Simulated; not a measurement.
# Mo6S8Sn, PBE: a self-consistent calculation at fixed positions

Program: an electronic-structure code (development build), plane waves with its own PAW datasets. The cell is strained, with displaced atoms. It was generated, and needn't be a real material.

## Input

Lengths are in Å, energies in eV and positions fractional. Keys for the starting density, mixing and convergence are left out.

```yaml
crystal:
  lattice:
    - [6.51834, -0.05238, 0.038136]
    - [-0.006875, 6.550545, 0.025162]
    - [0.083274, 0.06995, 6.432676]
  atoms:
    - { symbol: Mo, position: [0.223498, 0.559247, 0.412761] }
    - { symbol: Mo, position: [0.420601, 0.230027, 0.550089] }
    - { symbol: Mo, position: [0.549007, 0.415205, 0.209308] }
    - { symbol: Mo, position: [0.77401, 0.444467, 0.575574] }
    - { symbol: Mo, position: [0.582102, 0.770937, 0.454041] }
    - { symbol: Mo, position: [0.446086, 0.580506, 0.778179] }
    - { symbol: S, position: [0.726971, 0.119469, 0.392355] }
    - { symbol: S, position: [0.372372, 0.73576, 0.132323] }
    - { symbol: S, position: [0.141628, 0.380035, 0.746871] }
    - { symbol: S, position: [0.245348, 0.864814, 0.619792] }
    - { symbol: S, position: [0.619027, 0.245878, 0.868473] }
    - { symbol: S, position: [0.872887, 0.621266, 0.254222] }
    - { symbol: Sn, position: [0.006638, 0.005678, 0.003406] }
    - { symbol: S, position: [0.246045, 0.233784, 0.242928] }
    - { symbol: S, position: [0.766593, 0.77411, 0.759865] }
kpoints:
  mp_grid: { grid: [3, 3, 3], shift: [0.0, 0.5, 0.0] }
magnetization:
  spin_polarized: false
scf:
  occupations: { method: fermi_dirac }
  lower_state_search: "off"
hamiltonian:
  pseudopotentials: { kind: paw }
  xc: pbe
basis:
  ecutwfc: 420
```

## Result

- Free energy: -42986.0973 eV per cell, -2865.7398 eV per atom (its zero depends on the PAW datasets)
- Energy extrapolated to zero smearing: -42985.9557 eV per cell
- Valence electrons: 146
- k-points at the start of the run: 14
- Spin: not polarised

Electrons near each atom are the smooth valence density's integral over a sphere (radii in Å: Mo 1.40, S 1.32, Sn 1.40). The spheres may overlap, only waves up to 11 Å⁻¹ are summed, and the values aren't ionic charges.

| Atom | Electrons |
|---|---|
| Mo 1 | 13.07 |
| Mo 2 | 13.15 |
| Mo 3 | 13.01 |
| Mo 4 | 12.95 |
| Mo 5 | 13.06 |
| Mo 6 | 13.02 |
| S 7 | 5.57 |
| S 8 | 5.59 |
| S 9 | 5.54 |
| S 10 | 5.47 |
| S 11 | 5.51 |
| S 12 | 5.51 |
| Sn 13 | 11.98 |
| S 14 | 5.70 |
| S 15 | 5.56 |

Long-wave Fourier components of the smooth valence density, as the integral over the cell of the density times exp(-iG·r), in electrons:

| h k l | d, Å | Re | Im |
|---|---|---|---|
| 0 1 0 | 6.550 | -28.1 | -0.13 |
| 1 0 0 | 6.517 | -28.8 | -1.22 |
| 0 0 1 | 6.432 | -27.5 | -0.25 |
| 1 -1 0 | 4.641 | 19.0 | -0.49 |
| 0 1 1 | 4.623 | 16.4 | -0.41 |
| 1 0 1 | 4.622 | 15.8 | -1.39 |
| 1 1 0 | 4.598 | 18.2 | 2.18 |
| 0 1 -1 | 4.555 | 17.8 | -1.60 |
| 1 0 -1 | 4.535 | 19.0 | -0.70 |
| 1 1 1 | 3.783 | 26.1 | -0.28 |
| 1 -1 1 | 3.769 | 13.4 | 0.54 |
| 1 -1 -1 | 3.759 | 15.7 | -0.55 |
| 1 1 -1 | 3.699 | 14.1 | -0.72 |
| 0 2 0 | 3.275 | 1.96 | -1.01 |

This state isn't known to be the ground state.
